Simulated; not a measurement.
# Pt4Sb4, r2SCAN: a self-consistent calculation at fixed positions

Program: an electronic-structure code (development build), plane waves with its own PAW datasets. The cell is disordered. It was generated, and needn't be a real material.

## Input

Lengths are in Å, energies in eV and positions fractional. Keys for the starting density, mixing and convergence are left out.

```yaml
crystal:
  lattice:
    - [6.310141, -0.106222, 0.310691]
    - [-0.467755, 4.80614, 2.33101]
    - [1.72319, -3.929065, 4.140617]
  atoms:
    - { symbol: Pt, position: [0.497632, 0.886896, 0.952455] }
    - { symbol: Pt, position: [0.72105, 0.088207, 0.461045] }
    - { symbol: Pt, position: [0.50629, 0.611842, 0.45312] }
    - { symbol: Pt, position: [0.411103, 0.362591, 0.899026] }
    - { symbol: Sb, position: [0.13362, 0.740828, 0.330618] }
    - { symbol: Sb, position: [0.116293, 0.31603, 0.545259] }
    - { symbol: Sb, position: [0.982423, 0.172284, 0.014709] }
    - { symbol: Sb, position: [0.85389, 0.659233, 0.016634] }
kpoints:
  mp_grid: { grid: [3, 4, 4], shift: [0.5, 0.5, 0.5] }
magnetization:
  spin_polarized: false
scf:
  occupations: { method: fermi_dirac }
  lower_state_search: "off"
hamiltonian:
  pseudopotentials: { kind: paw }
  xc: r2scan
basis:
  ecutwfc: 500
```

## Result

- Free energy: -76140.7977 eV per cell, -9517.5997 eV per atom (its zero depends on the PAW datasets)
- Energy extrapolated to zero smearing: -76140.7172 eV per cell
- Valence electrons: 132
- k-points at the start of the run: 24
- Spin: not polarised

Electrons near each atom are the smooth valence density's integral over a sphere (radii in Å: Pt 1.40, Sb 1.40). The spheres may overlap, only waves up to 11 Å⁻¹ are summed, and the values aren't ionic charges.

| Atom | Electrons |
|---|---|
| Pt 1 | 16.81 |
| Pt 2 | 16.90 |
| Pt 3 | 16.82 |
| Pt 4 | 16.89 |
| Sb 5 | 13.08 |
| Sb 6 | 13.10 |
| Sb 7 | 13.14 |
| Sb 8 | 13.20 |

Long-wave Fourier components of the smooth valence density, as its integral over the cell times exp(-iG·r), in electrons:

| h k l | d, Å | Re | Im |
|---|---|---|---|
| 1 0 0 | 5.954 | -9.26 | 1.06 |
| 0 0 1 | 5.352 | 4.14 | -4.30 |
| 0 1 0 | 5.089 | -3.48 | 0.69 |
| 1 0 1 | 4.841 | 3.10 | -11.6 |
| 0 1 -1 | 4.424 | -12.0 | 5.23 |
| 1 -1 1 | 4.062 | 3.36 | -8.08 |
| 1 1 0 | 3.921 | -0.14 | 2.94 |
| 1 -1 0 | 3.818 | 6.43 | 25.5 |
| 1 0 -1 | 3.459 | -4.11 | 11.9 |
| 0 1 1 | 3.228 | 18.7 | -0.01 |
| 1 1 -1 | 3.195 | -20.2 | 5.20 |
| 1 1 1 | 3.132 | -15.7 | -19.8 |
| 2 0 1 | 3.059 | 8.44 | 42.3 |
| 2 0 0 | 2.977 | 22.4 | -1.51 |

This state isn't known to be the ground state.
